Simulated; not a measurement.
# As4Pa2, a composed functional: a self-consistent calculation at fixed positions

Program: an electronic-structure code (development build), plane waves with its own PAW datasets. The cell is strained, with displaced atoms. It was generated, and needn't be a real material.

## Input

Lengths are in Å, energies in eV and positions fractional. Keys for the starting density, mixing and convergence are left out.

```yaml
crystal:
  lattice:
    - [4.066149, 0.001024, -0.027108]
    - [0.001024, 4.032599, 0.026928]
    - [-0.055522, 0.055152, 8.325629]
  atoms:
    - { symbol: As, position: [0.001527, 0.510062, 0.329934] }
    - { symbol: As, position: [0.493105, 0.999251, 0.677106] }
    - { symbol: As, position: [0.996413, 0.000906, 0.004298] }
    - { symbol: As, position: [0.512087, 0.501911, 0.00916] }
    - { symbol: Pa, position: [0.001743, 0.50378, 0.736991] }
    - { symbol: Pa, position: [0.511283, 0.997213, 0.266969] }
kpoints:
  mp_grid: { grid: [3, 3, 1], shift: [0, 0, 0] }
magnetization:
  spin_polarized: false
scf:
  occupations: { method: fermi_dirac }
hamiltonian:
  pseudopotentials: { kind: paw }
  xc:
    exchange: pbe
    correlation: pbe
    exx: { coeff: 0.395, omega: 0.281 }
basis:
  ecutwfc: 420
```

## Result

The hybrid ran on the mesh above. Its free energy and density were then corrected to a 5×5×2 mesh, by adding the change that a PBE run showed between the two meshes.

- Free energy: -46736.3245 eV per cell, -7789.3874 eV per atom (its zero depends on the PAW datasets)
- Valence electrons: 86
- k-points at the start of the run: 5
- Spin: not polarised

Electrons near each atom are the smooth valence density's integral over a sphere (radii in Å: As 1.40, Pa 1.40). The spheres may overlap, only waves up to 11 Å⁻¹ are summed, and the values aren't ionic charges.

| Atom | Electrons |
|---|---|
| As 1 | 14.24 |
| As 2 | 14.24 |
| As 3 | 14.11 |
| As 4 | 14.12 |
| Pa 5 | 9.49 |
| Pa 6 | 9.52 |

Long-wave Fourier components of the smooth valence density, as its integral over the cell times exp(-iG·r), in electrons:

| h k l | d, Å | Re | Im |
|---|---|---|---|
| 0 0 1 | 8.325 | 13.1 | -0.88 |
| 0 0 2 | 4.162 | -4.17 | -1.06 |
| 1 0 0 | 4.066 | 0.05 | 0.96 |
| 0 1 0 | 4.032 | 0.04 | 1.18 |
| 1 0 -1 | 3.673 | -1.19 | 8.81 |
| 0 1 1 | 3.648 | 0.86 | 7.83 |
| 1 0 1 | 3.634 | 0.66 | -6.20 |
| 0 1 -1 | 3.610 | -0.25 | -8.56 |
| 1 0 -2 | 2.928 | 0.99 | -14.4 |
| 0 1 2 | 2.916 | -1.14 | -14.7 |
| 1 0 2 | 2.889 | 0.51 | 16.3 |
| 0 1 -2 | 2.877 | -0.16 | 13.6 |
| 1 1 0 | 2.864 | -8.19 | -0.09 |
| 1 -1 0 | 2.862 | -8.17 | -0.93 |

This state isn't known to be the ground state.
